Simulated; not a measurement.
# O9BaTa2Bi2, PBE: a self-consistent calculation at fixed positions

Program: an electronic-structure code (development build), plane waves with its own PAW datasets. The cell is strained, with displaced atoms. It was generated, and needn't be a real material.

## Input

Lengths are in Å, energies in eV and positions fractional. Keys for the starting density, mixing and convergence are left out.

```yaml
crystal:
  lattice:
    - [0.107369, 3.872612, 0.044781]
    - [3.794426, 0.107369, 0.043299]
    - [1.809822, 1.844086, -13.05606]
  atoms:
    - { symbol: O, position: [0.331352, 0.335376, 0.316704] }
    - { symbol: O, position: [0.675477, 0.689676, 0.666002] }
    - { symbol: Ba, position: [0.998287, 0.002996, 0.004065] }
    - { symbol: Ta, position: [0.428822, 0.404015, 0.172183] }
    - { symbol: Ta, position: [0.594727, 0.532371, 0.826398] }
    - { symbol: O, position: [0.516663, 0.488047, 0.998494] }
    - { symbol: O, position: [0.743479, 0.253507, 0.501876] }
    - { symbol: O, position: [0.2508, 0.724801, 0.506269] }
    - { symbol: O, position: [0.932526, 0.396482, 0.14303] }
    - { symbol: O, position: [0.430464, 0.915347, 0.159207] }
    - { symbol: O, position: [0.030096, 0.577691, 0.848398] }
    - { symbol: O, position: [0.577034, 0.062268, 0.848844] }
    - { symbol: Bi, position: [0.19193, 0.190397, 0.590933] }
    - { symbol: Bi, position: [0.79752, 0.801531, 0.412267] }
kpoints:
  mp_grid: { grid: [5, 5, 2], shift: [0.5, 0.0, 0.5] }
magnetization:
  spin_polarized: false
scf:
  occupations: { method: fermi_dirac }
  lower_state_search: "off"
hamiltonian:
  pseudopotentials: { kind: paw }
  xc: pbe
basis:
  ecutwfc: 420
```

## Result

- Free energy: -55722.0877 eV per cell, -3980.1491 eV per atom (its zero depends on the PAW datasets)
- Energy extrapolated to zero smearing: -55722.0876 eV per cell
- Valence electrons: 120
- k-points at the start of the run: 25
- Spin: not polarised

Electrons near each atom are the smooth valence density's integral over a sphere (radii in Å: O 0.95, Ba 1.40, Ta 1.40, Bi 1.40). The spheres may overlap, only waves up to 11 Å⁻¹ are summed, and the values aren't ionic charges.

| Atom | Electrons |
|---|---|
| O 1 | 5.66 |
| O 2 | 5.56 |
| Ba 3 | 7.54 |
| Ta 4 | 12.14 |
| Ta 5 | 12.23 |
| O 6 | 5.70 |
| O 7 | 5.73 |
| O 8 | 5.73 |
| O 9 | 5.84 |
| O 10 | 5.89 |
| O 11 | 5.88 |
| O 12 | 5.90 |
| Bi 13 | 12.72 |
| Bi 14 | 12.66 |

Long-wave Fourier components of the smooth valence density, as its integral over the cell times exp(-iG·r), in electrons:

| h k l | d, Å | Re | Im |
|---|---|---|---|
| 0 0 1 | 13.095 | -0.86 | 0.15 |
| 0 0 2 | 6.548 | 9.48 | -1.95 |
| 0 0 3 | 4.365 | -24.2 | 1.95 |
| 1 0 0 | 3.838 | -12.3 | 3.34 |
| 1 0 1 | 3.814 | -15.4 | 2.93 |
| 0 1 0 | 3.762 | -12.9 | -2.99 |
| 0 1 1 | 3.739 | -14.1 | -3.55 |
| 1 0 -1 | 3.565 | -2.05 | -0.37 |
| 1 0 2 | 3.508 | -3.43 | 0.96 |
| 0 1 -1 | 3.503 | -4.56 | -2.19 |
| 0 1 2 | 3.449 | -3.04 | -0.34 |
| 0 0 4 | 3.274 | -15.4 | -1.65 |
| 1 0 -2 | 3.144 | 25.3 | 1.04 |
| 0 1 -2 | 3.102 | 20.9 | 2.79 |

This state isn't known to be the ground state.
